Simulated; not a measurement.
# V3Er, PBE: a self-consistent calculation at fixed positions

Program: an electronic-structure code (development build), plane waves with its own PAW datasets. The cell is a known structure type with other elements put in, at an estimated volume. It was generated, and needn't be a real material.

## Input

Lengths are in Å, energies in eV and positions fractional. Keys for the starting density, mixing and convergence are left out.

```yaml
crystal:
  lattice:
    - [3.97864098, 0.0, 0.0]
    - [0.0, 3.97864098, 0.0]
    - [0.0, 0.0, 3.97864098]
  atoms:
    - { symbol: V, position: [0.0, 0.5, 0.5], spin: 2.0 }
    - { symbol: V, position: [0.5, 0.0, 0.5], spin: -2.0 }
    - { symbol: V, position: [0.5, 0.5, 0.0], spin: 2.0 }
    - { symbol: Er, position: [0.0, 0.0, 0.0], spin: -3.0 }
kpoints:
  mp_grid: { grid: [5, 5, 5], shift: [0.0, 0.0, 0.0] }
magnetization:
  spin_polarized: true
scf:
  occupations: { method: fermi_dirac }
hamiltonian:
  pseudopotentials: { kind: paw }
  xc: pbe
basis:
  ecutwfc: 420
```

## Result

- Free energy: -20821.8794 eV per cell, -5205.4698 eV per atom (its zero depends on the PAW datasets)
- Energy extrapolated to zero smearing: -20821.7303 eV per cell
- Valence electrons: 61
- k-points at the start of the run: 63 (the crystal's symmetry wasn't imposed)
- Spin: collinear
- Total spin moment of the cell: about -2.7 μB

Electrons near each atom are the smooth valence density's integral over a sphere (radii in Å: V 1.40, Er 1.40). The spheres may overlap, only waves up to 11 Å⁻¹ are summed, and the values aren't ionic charges. The spin moments are the program's own, from other spheres that don't overlap.

| Atom | Electrons | Spin moment, μB |
|---|---|---|
| V 1 | 12.30 | -0.04 |
| V 2 | 12.30 | -0.04 |
| V 3 | 12.30 | -0.04 |
| Er 4 | 20.48 | -2.61 |

Long-wave Fourier components of the smooth valence density, as its integral over the cell times exp(-iG·r), in electrons:

| h k l | d, Å | Re | Im |
|---|---|---|---|
| 0 0 1 | 3.979 | 7.05 | 0.00 |
| 0 1 0 | 3.979 | 7.05 | 0.00 |
| 1 0 0 | 3.979 | 7.05 | 0.00 |
| 0 1 1 | 2.813 | 5.93 | 0.00 |
| 0 1 -1 | 2.813 | 5.92 | 0.00 |
| 1 0 1 | 2.813 | 5.94 | 0.00 |
| 1 0 -1 | 2.813 | 5.92 | 0.00 |
| 1 1 0 | 2.813 | 5.93 | 0.00 |
| 1 -1 0 | 2.813 | 5.92 | 0.00 |
| 1 1 1 | 2.297 | 31.5 | 0.00 |
| 1 1 -1 | 2.297 | 31.4 | 0.00 |
| 1 -1 1 | 2.297 | 31.4 | 0.00 |
| 1 -1 -1 | 2.297 | 31.4 | 0.00 |
| 0 0 2 | 1.989 | 26.9 | 0.00 |

This state isn't known to be the ground state. An open f shell has many self-consistent states, and a run often ends in a higher one.
